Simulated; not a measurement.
# Au19, r2SCAN: a self-consistent calculation at fixed positions

Program: an electronic-structure code (development build), plane waves with its own PAW datasets. The cell is a slab in vacuum. It was generated, and needn't be a real material.

## Input

Lengths are in Å, energies in eV and positions fractional. Keys for the starting density, mixing and convergence are left out.

```yaml
crystal:
  lattice:
    - [3.099824, 0.0, 0.0]
    - [-1.555459, -2.748657, 0.0]
    - [0.0, 0.0, 58.822582]
  atoms:
    - { symbol: Au, position: [0.084685, 0.841754, 0.023245] }
    - { symbol: Au, position: [0.539171, 0.489595, 0.060992] }
    - { symbol: Au, position: [0.874577, 0.116104, 0.107826] }
    - { symbol: Au, position: [0.260576, 0.896412, 0.152428] }
    - { symbol: Au, position: [0.522199, 0.551722, 0.191158] }
    - { symbol: Au, position: [0.862035, 0.231873, 0.237062] }
    - { symbol: Au, position: [0.312099, 0.894535, 0.280453] }
    - { symbol: Au, position: [0.751503, 0.683389, 0.322251] }
    - { symbol: Au, position: [0.973255, 0.210762, 0.359387] }
    - { symbol: Au, position: [0.373997, 0.896788, 0.411022] }
    - { symbol: Au, position: [0.644433, 0.480187, 0.450151] }
    - { symbol: Au, position: [0.09083, 0.289166, 0.492472] }
    - { symbol: Au, position: [0.426546, 0.935088, 0.535114] }
    - { symbol: Au, position: [0.709373, 0.504117, 0.577766] }
    - { symbol: Au, position: [0.918086, 0.034125, 0.623206] }
    - { symbol: Au, position: [0.502627, 0.918761, 0.670639] }
    - { symbol: Au, position: [0.924889, 0.678303, 0.704942] }
    - { symbol: Au, position: [0.224152, 0.354207, 0.758526] }
    - { symbol: Au, position: [0.532878, 0.890746, 0.795432] }
kpoints:
  mp_grid: { grid: [7, 7, 1], shift: [0.5, 0.5, 0.0] }
magnetization:
  spin_polarized: false
scf:
  occupations: { method: fermi_dirac }
  lower_state_search: "off"
hamiltonian:
  pseudopotentials: { kind: paw }
  xc: r2scan
basis:
  ecutwfc: 500
```

## Result

- Free energy: -250099.5685 eV per cell, -13163.1352 eV per atom (its zero depends on the PAW datasets)
- Energy extrapolated to zero smearing: -250099.4554 eV per cell
- Valence electrons: 361
- k-points at the start of the run: 25
- Spin: not polarised

Electrons near each atom are the smooth valence density's integral over a sphere (radii in Å: Au 1.40). The spheres may overlap, only waves up to 11 Å⁻¹ are summed, and the values aren't ionic charges.

| Atom | Electrons |
|---|---|
| Au 1 | 17.69 |
| Au 2 | 17.69 |
| Au 3 | 17.60 |
| Au 4 | 17.67 |
| Au 5 | 17.67 |
| Au 6 | 17.61 |
| Au 7 | 17.65 |
| Au 8 | 17.75 |
| Au 9 | 17.70 |
| Au 10 | 17.65 |
| Au 11 | 17.69 |
| Au 12 | 17.65 |
| Au 13 | 17.64 |
| Au 14 | 17.62 |
| Au 15 | 17.60 |
| Au 16 | 17.79 |
| Au 17 | 17.78 |
| Au 18 | 17.70 |
| Au 19 | 17.70 |

Long-wave Fourier components of the smooth valence density, as its integral over the cell times exp(-iG·r), in electrons:

| h k l | d, Å | Re | Im |
|---|---|---|---|
| 0 0 1 | 58.823 | -63.4 | -42.7 |
| 0 0 2 | 29.411 | -26.5 | -56.6 |
| 0 0 3 | 19.608 | 5.98 | -46.7 |
| 0 0 4 | 14.706 | 21.0 | -22.1 |
| 0 0 5 | 11.764 | 4.86 | -4.17 |
| 0 0 6 | 9.804 | 3.53 | 0.37 |
| 0 0 7 | 8.403 | -11.0 | -18.4 |
| 0 0 8 | 7.353 | -20.2 | -28.0 |
| 0 0 9 | 6.536 | 18.3 | -24.0 |
| 0 0 10 | 5.882 | 3.36 | 1.68 |
| 0 0 11 | 5.348 | -17.6 | 16.1 |
| 0 0 12 | 4.902 | -5.80 | -28.8 |
| 0 0 13 | 4.525 | -4.50 | -16.8 |
| 0 0 14 | 4.202 | -2.13 | 9.15 |

This state isn't known to be the ground state.
